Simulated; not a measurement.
# SnCoSe4Cu2, a composed functional: a self-consistent calculation at fixed positions

Program: an electronic-structure code (development build), plane waves with its own PAW datasets. The cell is a known structure type with other elements put in, at an estimated volume. It was generated, and needn't be a real material.

## Input

Lengths are in Å, energies in eV and positions fractional. Keys for the starting density, mixing and convergence are left out.

```yaml
crystal:
  lattice:
    - [0.0, 5.588933, 0.0]
    - [5.588933, 0.0, 0.0]
    - [2.794466, 2.794466, -5.587793]
  atoms:
    - { symbol: Sn, position: [0.5, 0.5, 0.0] }
    - { symbol: Co, position: [0.0, 0.0, 0.0] }
    - { symbol: Se, position: [0.3753, 0.3753, 0.7336] }
    - { symbol: Se, position: [0.6247, 0.1089, 0.2664] }
    - { symbol: Se, position: [0.8911, 0.8911, 0.7336] }
    - { symbol: Se, position: [0.1089, 0.6247, 0.2664] }
    - { symbol: Cu, position: [0.75, 0.25, 0.5] }
    - { symbol: Cu, position: [0.25, 0.75, 0.5] }
kpoints:
  mp_grid: { grid: [4, 4, 3], shift: [0.5, 0.5, 0.5] }
magnetization:
  spin_polarized: false
scf:
  occupations: { method: fermi_dirac }
  lower_state_search: "off"
hamiltonian:
  pseudopotentials: { kind: paw }
  xc: { exchange: { rpw86: 0.5, pbe: 0.5 }, correlation: pbe }
basis:
  ecutwfc: 420
```

## Result

- Free energy: -46411.2405 eV per cell, -5801.4051 eV per atom (its zero depends on the PAW datasets)
- Energy extrapolated to zero smearing: -46411.1131 eV per cell
- Valence electrons: 133
- k-points at the start of the run: 16
- Spin: not polarised

Electrons near each atom are the smooth valence density's integral over a sphere (radii in Å: Sn 1.40, Co 1.39, Se 1.40, Cu 1.40). The spheres may overlap, only waves up to 11 Å⁻¹ are summed, and the values aren't ionic charges.

| Atom | Electrons |
|---|---|
| Sn 1 | 12.34 |
| Co 2 | 16.46 |
| Se 3 | 15.14 |
| Se 4 | 15.14 |
| Se 5 | 15.14 |
| Se 6 | 15.14 |
| Cu 7 | 18.67 |
| Cu 8 | 18.67 |

Long-wave Fourier components of the smooth valence density, as its integral over the cell times exp(-iG·r), in electrons:

| h k l | d, Å | Re | Im |
|---|---|---|---|
| 0 0 1 | 5.588 | -13.7 | 0.00 |
| 0 1 0 | 4.999 | 5.84 | 0.00 |
| 1 0 0 | 4.999 | 5.84 | 0.00 |
| 0 1 1 | 4.999 | 5.84 | 0.00 |
| 1 0 1 | 4.999 | 5.84 | 0.00 |
| 1 1 1 | 3.952 | -8.22 | 0.00 |
| 1 -1 0 | 3.952 | -8.22 | 0.00 |
| 1 1 0 | 3.227 | 51.7 | 45.1 |
| 1 1 2 | 3.227 | 51.7 | -45.1 |
| 1 -1 1 | 3.227 | 51.7 | 45.1 |
| 1 -1 -1 | 3.227 | 51.7 | -45.1 |
| 0 1 2 | 3.100 | 2.74 | 0.00 |
| 0 1 -1 | 3.100 | 2.74 | 0.00 |
| 1 0 2 | 3.100 | 2.74 | 0.00 |

This state isn't known to be the ground state.
